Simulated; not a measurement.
# O4Ti2Li2, PBEsol +U: a self-consistent calculation at fixed positions

Program: an electronic-structure code (development build), plane waves with its own PAW datasets. The cell is a known structure type with other elements put in, at an estimated volume. It was generated, and needn't be a real material.

## Input

Lengths are in Å, energies in eV and positions fractional. Keys for the starting density, mixing and convergence are left out.

```yaml
crystal:
  lattice:
    - [2.81638784, 0.0, 0.0]
    - [-1.40819342, 2.43906297, 0.0]
    - [-2.81638685, 1.62604264, 9.32959154]
  symmetry: { detect: false, time_reversal: true }
  atoms:
    - { symbol: O, position: [0.2417, 0.7583, 0.36255] }
    - { symbol: O, position: [0.2417, 0.7583, 0.86255] }
    - { symbol: O, position: [0.7583, 0.2417, 0.13745] }
    - { symbol: O, position: [0.7583, 0.2417, 0.63745] }
    - { symbol: Ti, position: [0.5, 0.5, 0.25], spin: 1.0 }
    - { symbol: Ti, position: [0.5, 0.5, 0.75], spin: 1.0 }
    - { symbol: Li, position: [0.0, 0.0, 0.0] }
    - { symbol: Li, position: [0.0, 0.0, 0.5] }
kpoints:
  mp_grid: { grid: [7, 7, 2], shift: [0.5, 0.5, 0.0] }
magnetization:
  spin_polarized: true
scf:
  occupations: { method: fermi_dirac }
  lower_state_search: standard
hamiltonian:
  pseudopotentials: { kind: paw }
  xc: pbesol
  hubbard:
    projectors: all-electron-ortho-atomic
    sites: [{ species: Ti, l: d, u_eff: 4.74 }]
basis:
  ecutwfc: 420
```

## Result

- Free energy: -7599.5281 eV per cell, -949.9410 eV per atom (its zero depends on the PAW datasets)
- Energy extrapolated to zero smearing: -7599.5281 eV per cell
- Valence electrons: 54
- k-points at the start of the run: 50
- Spin: collinear
- Total spin moment of the cell: about 0.0 μB

Electrons near each atom are the smooth valence density's integral over a sphere (radii in Å: O 0.95, Ti 1.40, Li 1.40). The spheres may overlap, only waves up to 11 Å⁻¹ are summed, and the values aren't ionic charges. The spin moments are the program's own, from other spheres that don't overlap.

| Atom | Electrons | Spin moment, μB |
|---|---|---|
| O 1 | 5.90 | 0.02 |
| O 2 | 5.90 | -0.02 |
| O 3 | 5.90 | 0.02 |
| O 4 | 5.90 | -0.02 |
| Ti 5 | 12.58 | 0.64 |
| Ti 6 | 12.58 | -0.64 |
| Li 7 | 3.72 | 0.00 |
| Li 8 | 3.72 | 0.00 |

Long-wave Fourier components of the smooth valence density, as its integral over the cell times exp(-iG·r), in electrons:

| h k l | d, Å | Re | Im |
|---|---|---|---|
| 0 0 2 | 4.665 | -17.5 | 0.00 |
| 1 0 -1 | 2.430 | 0.00 | -0.11 |
| 0 1 1 | 2.430 | 0.00 | -0.11 |
| 1 0 0 | 2.403 | -7.76 | 0.00 |
| 1 -1 -2 | 2.403 | -7.84 | 0.00 |
| 0 1 0 | 2.403 | -7.76 | 0.00 |
| 0 0 4 | 2.332 | 0.95 | 0.00 |
| 1 0 -2 | 2.303 | 0.12 | 0.00 |
| 1 -1 0 | 2.303 | 0.26 | 0.00 |
| 0 1 2 | 2.303 | 0.12 | 0.00 |
| 1 0 1 | 2.236 | 0.00 | 0.03 |
| 0 1 -1 | 2.236 | 0.00 | 0.03 |
| 1 0 -3 | 2.082 | 0.00 | 0.17 |
| 0 1 3 | 2.082 | 0.00 | 0.17 |

This state isn't known to be the ground state.
